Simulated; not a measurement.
# Ag2Ge2Ca, r2SCAN: a self-consistent calculation at fixed positions

Program: an electronic-structure code (development build), plane waves with its own PAW datasets. The cell matches entry 7209366 of the Crystallography Open Database, at 0.986 times its volume per atom.

## Input

Lengths are in Å, energies in eV and positions fractional. Keys for the starting density, mixing and convergence are left out.

```yaml
crystal:
  lattice:
    - [0.0, 4.30932, 0.0]
    - [4.30932, 0.0, 0.0]
    - [2.15466, 2.15466, -5.438899]
  atoms:
    - { symbol: Ag, position: [0.75, 0.25, 0.5] }
    - { symbol: Ag, position: [0.25, 0.75, 0.5] }
    - { symbol: Ge, position: [0.389, 0.389, 0.222] }
    - { symbol: Ge, position: [0.611, 0.611, 0.778] }
    - { symbol: Ca, position: [0.0, 0.0, 0.0] }
kpoints:
  mp_grid: { grid: [5, 5, 4], shift: [0.5, 0.5, 0.0] }
magnetization:
  spin_polarized: false
scf:
  occupations: { method: gaussian, width: 0.0171 }
  lower_state_search: "off"
hamiltonian:
  pseudopotentials: { kind: paw }
  xc: r2scan
basis:
  ecutwfc: 500
```

## Result

- Free energy: -25636.9908 eV per cell, -5127.3982 eV per atom (its zero depends on the PAW datasets)
- Energy extrapolated to zero smearing: -25636.9903 eV per cell
- Valence electrons: 76
- k-points at the start of the run: 33
- Spin: not polarised

Electrons near each atom are the smooth valence density's integral over a sphere (radii in Å: Ag 1.40, Ge 1.40, Ca 1.40). The spheres may overlap, only waves up to 11 Å⁻¹ are summed, and the values aren't ionic charges.

| Atom | Electrons |
|---|---|
| Ag 1 | 18.19 |
| Ag 2 | 18.19 |
| Ge 3 | 13.11 |
| Ge 4 | 13.11 |
| Ca 5 | 8.36 |

Long-wave Fourier components of the smooth valence density, as its integral over the cell times exp(-iG·r), in electrons:

| h k l | d, Å | Re | Im |
|---|---|---|---|
| 0 0 1 | 5.439 | -20.9 | 0.00 |
| 0 1 0 | 4.006 | -10.3 | 0.00 |
| 0 1 1 | 4.006 | -10.3 | 0.00 |
| 1 0 0 | 4.006 | -10.3 | 0.00 |
| 1 0 1 | 4.006 | -10.3 | 0.00 |
| 1 1 1 | 3.047 | -0.46 | 0.00 |
| 1 -1 0 | 3.047 | -0.47 | 0.00 |
| 0 1 2 | 2.775 | 14.4 | 0.00 |
| 0 1 -1 | 2.775 | 14.4 | 0.00 |
| 1 0 2 | 2.775 | 14.4 | 0.00 |
| 1 0 -1 | 2.775 | 14.4 | 0.00 |
| 0 0 2 | 2.719 | 11.3 | 0.00 |
| 1 1 0 | 2.658 | 31.1 | 0.00 |
| 1 1 2 | 2.658 | 31.1 | 0.00 |

This state isn't known to be the ground state.
